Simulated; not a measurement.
# H2Al2Sr, r2SCAN: a self-consistent calculation at fixed positions

Program: an electronic-structure code (development build), plane waves with its own PAW datasets. The cell matches entry 1521079 of the Crystallography Open Database, at 1.017 times its volume per atom.

## Input

Lengths are in Å, energies in eV and positions fractional. Keys for the starting density, mixing and convergence are left out.

```yaml
crystal:
  lattice:
    - [2.275166, 3.940699, 0.0]
    - [-2.275166, 3.940699, 0.0]
    - [0.0, 0.0, 4.747517]
  atoms:
    - { symbol: H, position: [0.3333, 0.3334, 0.0976] }
    - { symbol: H, position: [0.6667, 0.6666, 0.9024] }
    - { symbol: Al, position: [0.3333, 0.3334, 0.4589] }
    - { symbol: Al, position: [0.6667, 0.6666, 0.5411] }
    - { symbol: Sr, position: [0.0, 0.0, 0.0] }
kpoints:
  mp_grid: { grid: [5, 5, 4], shift: [0.0, 0.0, 0.5] }
magnetization:
  spin_polarized: false
scf:
  occupations: { method: fermi_dirac, width: 0.1368 }
  lower_state_search: "off"
hamiltonian:
  pseudopotentials: { kind: paw }
  xc: r2scan
basis:
  ecutwfc: 500
```

## Result

- Free energy: -4669.6751 eV per cell, -933.9350 eV per atom (its zero depends on the PAW datasets)
- Energy extrapolated to zero smearing: -4669.6629 eV per cell
- Valence electrons: 18
- k-points at the start of the run: 30
- Spin: not polarised

Electrons near each atom are the smooth valence density's integral over a sphere (radii in Å: H 0.66, Al 1.40, Sr 1.40). The spheres may overlap, only waves up to 11 Å⁻¹ are summed, and the values aren't ionic charges.

| Atom | Electrons |
|---|---|
| H 1 | 0.68 |
| H 2 | 0.68 |
| Al 3 | 2.18 |
| Al 4 | 2.18 |
| Sr 5 | 7.99 |

Long-wave Fourier components of the smooth valence density, as its integral over the cell times exp(-iG·r), in electrons:

| h k l | d, Å | Re | Im |
|---|---|---|---|
| 0 0 1 | 4.747 | 5.15 | 0.00 |
| 0 1 0 | 3.941 | 3.99 | 0.00 |
| 1 0 0 | 3.941 | 4.00 | 0.00 |
| 1 1 0 | 3.941 | 4.00 | 0.00 |
| 0 1 1 | 3.032 | 3.55 | 0.00 |
| 0 1 -1 | 3.032 | 5.56 | 0.00 |
| 1 0 1 | 3.032 | 3.55 | 0.00 |
| 1 0 -1 | 3.032 | 5.56 | 0.00 |
| 1 1 1 | 3.032 | 5.56 | 0.00 |
| 1 1 -1 | 3.032 | 3.55 | 0.00 |
| 0 0 2 | 2.374 | 3.99 | 0.00 |
| 1 2 0 | 2.275 | 4.06 | 0.00 |
| 1 -1 0 | 2.275 | 4.06 | 0.00 |
| 2 1 0 | 2.275 | 4.06 | 0.00 |

This state isn't known to be the ground state.
